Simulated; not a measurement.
# Sm2Co2SiC, r2SCAN with spin-orbit coupling: a self-consistent calculation at fixed positions

Program: an electronic-structure code (development build), plane waves with its own PAW datasets. The cell is a known structure type with other elements put in, at an estimated volume. It was generated, and needn't be a real material.

## Input

Lengths are in Å, energies in eV and positions fractional. Keys for the starting density, mixing and convergence are left out.

```yaml
crystal:
  lattice:
    - [-1.96655, 3.012608, 4.401255]
    - [3.933099, 0.0, 0.0]
    - [1.96655, 3.012608, -4.401255]
  atoms:
    - { symbol: Sm, position: [0.30941, 0.80941, 0.69059], spin: 5, spin_axis: [0.34595, 0.52996, -0.77425] }
    - { symbol: Sm, position: [0.69059, 0.19059, 0.30941], spin: 5, spin_axis: [0.34595, 0.52996, -0.77425] }
    - { symbol: Co, position: [0.7949, 0.5, 0.7949], spin: 3, spin_axis: [0.34595, 0.52996, -0.77425] }
    - { symbol: Co, position: [0.2051, 0.5, 0.2051], spin: 3, spin_axis: [0.34595, 0.52996, -0.77425] }
    - { symbol: Si, position: [0.0, 0.0, 0.0] }
    - { symbol: C, position: [0.5, 0.5, 0.5] }
kpoints:
  mp_grid: { grid: [4, 5, 4], shift: [0.5, 0.0, 0.5] }
magnetization:
  noncollinear: true
  spin_orbit: true
scf:
  occupations: { method: fermi_dirac }
hamiltonian:
  pseudopotentials: { kind: paw_fr }
  xc: r2scan
basis:
  ecutwfc: 500
```

## Result

- Free energy: -27634.9073 eV per cell, -4605.8179 eV per atom (its zero depends on the PAW datasets)
- Energy extrapolated to zero smearing: -27634.7912 eV per cell
- Valence electrons: 74
- k-points at the start of the run: 40
- Spin: spinor wavefunctions
- Total spin moment of the cell: about (3.9, 6.0, -8.7) μB

Electrons near each atom are the smooth valence density's integral over a sphere (radii in Å: Sm 1.40, Co 1.39, Si 1.40, C 1.06). The spheres may overlap, only waves up to 11 Å⁻¹ are summed, and the values aren't ionic charges. The spin moments are the program's own, under a smooth weight round each atom that overlaps its neighbours', so an atom can show some of a neighbour's spin and they needn't add up to the total.

| Atom | Electrons | Spin moment (x, y, z), μB |
|---|---|---|
| Sm 1 | 13.77 | 1.80, 2.75, -4.02 |
| Sm 2 | 13.77 | 1.80, 2.75, -4.02 |
| Co 3 | 17.38 | -0.02, -0.03, 0.05 |
| Co 4 | 17.38 | -0.02, -0.03, 0.05 |
| Si 5 | 3.59 | -0.01, -0.01, 0.01 |
| C 6 | 4.03 | 0.01, 0.01, -0.02 |

Long-wave Fourier components of the smooth valence density, as its integral over the cell times exp(-iG·r), in electrons:

| h k l | d, Å | Re | Im |
|---|---|---|---|
| 0 0 1 | 4.972 | -1.35 | 0.00 |
| 1 0 0 | 4.972 | -1.35 | 0.00 |
| 1 0 -1 | 4.401 | 17.9 | 0.00 |
| 1 -1 -1 | 3.591 | -21.2 | 0.00 |
| 0 1 0 | 3.591 | -21.2 | 0.00 |
| 0 1 1 | 3.293 | -22.4 | 0.00 |
| 1 -1 0 | 3.293 | -22.4 | 0.00 |
| 1 0 1 | 3.013 | -0.43 | 0.00 |
| 1 0 -2 | 2.638 | 18.9 | 0.00 |
| 2 0 -1 | 2.638 | 18.9 | 0.00 |
| 1 -1 -2 | 2.637 | 7.41 | 0.00 |
| 2 -1 -1 | 2.637 | 7.41 | 0.00 |
| 0 1 -1 | 2.637 | 7.43 | 0.00 |
| 1 1 0 | 2.637 | 7.43 | 0.00 |

This state isn't known to be the ground state. An open f shell has many self-consistent states, and a run often ends in a higher one.
